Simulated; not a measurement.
# As4KO6Br, PBE: a self-consistent calculation at fixed positions

Program: an electronic-structure code (development build), plane waves with its own PAW datasets. The cell is a crystal's, with a point defect. It was generated, and needn't be a real material.

## Input

Lengths are in Å, energies in eV and positions fractional. Keys for the starting density, mixing and convergence are left out.

```yaml
crystal:
  lattice:
    - [2.623125, 4.615124, -0.011323]
    - [-2.842386, 4.741715, -0.028929]
    - [0.030023, -0.039631, 8.807543]
  atoms:
    - { symbol: As, position: [0.306245, 0.346342, 0.187563] }
    - { symbol: As, position: [0.671211, 0.634255, 0.211402] }
    - { symbol: As, position: [0.326572, 0.359831, 0.79198] }
    - { symbol: As, position: [0.663762, 0.659378, 0.791727] }
    - { symbol: K, position: [0.981534, 0.029849, 0.001026] }
    - { symbol: O, position: [0.458727, 0.529366, 0.331348] }
    - { symbol: O, position: [0.473989, 0.000385, 0.3179] }
    - { symbol: O, position: [0.982378, 0.497063, 0.334429] }
    - { symbol: O, position: [0.981053, 0.543417, 0.682245] }
    - { symbol: O, position: [0.507585, 0.98217, 0.687469] }
    - { symbol: O, position: [0.50972, 0.462554, 0.695381] }
    - { symbol: Br, position: [0.998307, 0.026085, 0.480718] }
kpoints:
  mp_grid: { grid: [4, 4, 2], shift: [0.5, 0.5, 0.0] }
magnetization:
  spin_polarized: false
scf:
  occupations: { method: fermi_dirac }
  lower_state_search: "off"
hamiltonian:
  pseudopotentials: { kind: paw }
  xc: pbe
basis:
  ecutwfc: 420
```

## Result

- Free energy: -27141.9952 eV per cell, -2261.8329 eV per atom (its zero depends on the PAW datasets)
- Energy extrapolated to zero smearing: -27141.8765 eV per cell
- Valence electrons: 112
- k-points at the start of the run: 16
- Spin: not polarised

Electrons near each atom are the smooth valence density's integral over a sphere (radii in Å: As 1.40, K 1.40, O 0.95, Br 1.40). The spheres may overlap, only waves up to 11 Å⁻¹ are summed, and the values aren't ionic charges.

| Atom | Electrons |
|---|---|
| As 1 | 14.09 |
| As 2 | 14.73 |
| As 3 | 15.29 |
| As 4 | 15.05 |
| K 5 | 7.82 |
| O 6 | 5.57 |
| O 7 | 5.49 |
| O 8 | 5.61 |
| O 9 | 5.71 |
| O 10 | 5.61 |
| O 11 | 5.91 |
| Br 12 | 5.88 |

Long-wave Fourier components of the smooth valence density, as its integral over the cell times exp(-iG·r), in electrons:

| h k l | d, Å | Re | Im |
|---|---|---|---|
| 0 0 1 | 8.807 | 2.80 | 0.35 |
| 0 1 0 | 4.814 | -28.5 | -0.48 |
| 1 1 0 | 4.675 | -20.5 | -2.14 |
| 1 0 0 | 4.623 | -20.9 | -0.65 |
| 0 0 2 | 4.404 | -48.3 | 1.03 |
| 0 1 -1 | 4.242 | -0.57 | -2.19 |
| 0 1 1 | 4.207 | -3.06 | -3.08 |
| 1 1 -1 | 4.144 | 4.57 | 1.25 |
| 1 1 1 | 4.114 | -4.23 | 1.26 |
| 1 0 1 | 4.095 | -2.97 | -3.72 |
| 1 0 -1 | 4.091 | 1.56 | 1.97 |
| 0 1 -2 | 3.265 | 36.4 | -4.23 |
| 0 1 2 | 3.233 | 30.9 | -3.29 |
| 1 1 -2 | 3.219 | 25.6 | -1.26 |

This state isn't known to be the ground state.
